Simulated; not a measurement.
# AuAs2O6, a composed functional: a self-consistent calculation at fixed positions

Program: an electronic-structure code (development build), plane waves with its own PAW datasets. The cell is a known structure type with other elements put in, then strained and with its atoms displaced. It was generated, and needn't be a real material.

## Input

Lengths are in Å, energies in eV and positions fractional. Keys for the starting density, mixing and convergence are left out.

```yaml
crystal:
  lattice:
    - [4.727566, -0.023607, 0.014024]
    - [-2.384228, 3.969107, 0.03411]
    - [0.014415, 0.048807, 4.867742]
  atoms:
    - { symbol: Au, position: [0.994984, 0.992034, 0.024238] }
    - { symbol: As, position: [0.324504, 0.691485, 0.520381] }
    - { symbol: As, position: [0.648614, 0.341279, 0.529597] }
    - { symbol: O, position: [0.40538, 0.002109, 0.205247] }
    - { symbol: O, position: [0.963177, 0.410424, 0.331189] }
    - { symbol: O, position: [0.640505, 0.615742, 0.34069] }
    - { symbol: O, position: [0.989802, 0.607264, 0.71778] }
    - { symbol: O, position: [0.638658, 0.952567, 0.708494] }
    - { symbol: O, position: [0.371717, 0.352818, 0.689292] }
kpoints:
  mp_grid: { grid: [5, 5, 4], shift: [0.0, 0.5, 0.0] }
magnetization:
  spin_polarized: false
scf:
  occupations: { method: fermi_dirac }
  lower_state_search: "off"
hamiltonian:
  pseudopotentials: { kind: paw }
  xc:
    exchange: { pbe: { weight: 1.0, kappa: 0.806, mu: 0.238 } }
    correlation: pbesol
basis:
  ecutwfc: 420
```

## Result

- Free energy: -26342.9775 eV per cell, -2926.9975 eV per atom (its zero depends on the PAW datasets)
- Energy extrapolated to zero smearing: -26342.9239 eV per cell
- Valence electrons: 85
- k-points at the start of the run: 51
- Spin: not polarised

Electrons near each atom are the smooth valence density's integral over a sphere (radii in Å: Au 1.40, As 1.40, O 0.95). The spheres may overlap, only waves up to 11 Å⁻¹ are summed, and the values aren't ionic charges.

| Atom | Electrons |
|---|---|
| Au 1 | 17.70 |
| As 2 | 16.92 |
| As 3 | 18.61 |
| O 4 | 5.62 |
| O 5 | 5.99 |
| O 6 | 6.05 |
| O 7 | 6.01 |
| O 8 | 5.91 |
| O 9 | 6.09 |

Long-wave Fourier components of the smooth valence density, as its integral over the cell times exp(-iG·r), in electrons:

| h k l | d, Å | Re | Im |
|---|---|---|---|
| 0 0 1 | 4.867 | -17.5 | 2.44 |
| 1 -1 0 | 4.077 | -2.13 | -3.89 |
| 1 0 0 | 4.040 | -1.88 | 2.30 |
| 0 1 0 | 3.957 | -1.43 | 2.96 |
| 1 -1 -1 | 3.133 | 21.7 | 0.91 |
| 1 0 1 | 3.133 | 22.3 | -4.23 |
| 1 -1 1 | 3.117 | 18.6 | -0.32 |
| 0 1 1 | 3.101 | 26.4 | -3.61 |
| 1 0 -1 | 3.085 | 20.9 | 1.04 |
| 0 1 -1 | 3.040 | 25.9 | 2.71 |
| 0 0 2 | 2.433 | 8.98 | -9.43 |
| 2 -1 0 | 2.364 | 13.7 | 3.21 |
| 1 -2 0 | 2.313 | 19.1 | 7.63 |
| 1 1 0 | 2.293 | 12.7 | -0.17 |

This state isn't known to be the ground state.
